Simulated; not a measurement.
# MnSnIr, PBE: a self-consistent calculation at fixed positions

Program: an electronic-structure code (development build), plane waves with its own PAW datasets. The cell is strained, with displaced atoms. It was generated, and needn't be a real material.

## Input

Lengths are in Å, energies in eV and positions fractional. Keys for the starting density, mixing and convergence are left out.

```yaml
crystal:
  lattice:
    - [0.007284, 3.118386, 3.172401]
    - [3.177084, -0.0046, 3.184285]
    - [3.156341, 3.109528, 0.016142]
  atoms:
    - { symbol: Mn, position: [0.006779, 0.984786, 0.982412], spin: 4.5, spin_axis: [1.0, 0.0, 0.0] }
    - { symbol: Sn, position: [0.186142, 0.211557, 0.337596] }
    - { symbol: Ir, position: [0.500169, 0.458277, 0.518107], spin: 1, spin_axis: [-0.49999, -0.86603, 0.0] }
kpoints:
  mp_grid: { grid: [5, 5, 5], shift: [0.0, 0.5, 0.5] }
magnetization:
  noncollinear: true
  spin_orbit: false
scf:
  occupations: { method: fermi_dirac }
hamiltonian:
  pseudopotentials: { kind: paw }
  xc: pbe
basis:
  ecutwfc: 420
```

## Result

- Free energy: -21856.4919 eV per cell, -7285.4973 eV per atom (its zero depends on the PAW datasets)
- Energy extrapolated to zero smearing: -21856.4529 eV per cell
- Valence electrons: 46
- k-points at the start of the run: 63
- Spin: spinor wavefunctions
- Total spin moment of the cell: about (3.6, 0.0, 0.0) μB

Electrons near each atom are the smooth valence density's integral over a sphere (radii in Å: Mn 1.40, Sn 1.40, Ir 1.40). The spheres may overlap, only waves up to 11 Å⁻¹ are summed, and the values aren't ionic charges. The spin moments are the program's own, under a smooth weight round each atom that overlaps its neighbours', so an atom can show some of a neighbour's spin and they needn't add up to the total.

| Atom | Electrons | Spin moment (x, y, z), μB |
|---|---|---|
| Mn 1 | 14.15 | 3.42, -0.01, 0.00 |
| Sn 2 | 12.62 | -0.01, 0.00, 0.00 |
| Ir 3 | 15.85 | -0.01, 0.00, 0.00 |

Long-wave Fourier components of the smooth valence density, as the integral over the cell of the density times exp(-iG·r), in electrons:

| h k l | d, Å | Re | Im |
|---|---|---|---|
| 0 1 0 | 3.651 | 2.33 | -11.1 |
| 1 1 1 | 3.644 | -1.17 | 9.51 |
| 1 0 0 | 3.633 | 3.39 | -9.10 |
| 0 0 1 | 3.619 | -5.19 | -5.33 |
| 1 1 0 | 3.170 | 13.9 | -1.92 |
| 0 1 1 | 3.163 | 12.6 | 6.38 |
| 1 0 1 | 3.116 | 12.4 | 0.81 |
| 1 2 1 | 2.249 | 20.2 | 6.90 |
| 1 0 -1 | 2.229 | 18.5 | 4.34 |
| 1 -1 0 | 2.225 | 20.7 | -1.98 |
| 2 1 1 | 2.224 | 20.3 | 4.81 |
| 0 1 -1 | 2.221 | 18.8 | 6.59 |
| 1 1 2 | 2.215 | 20.0 | -0.15 |
| 1 2 0 | 1.913 | -1.18 | 1.48 |

This state isn't known to be the ground state.
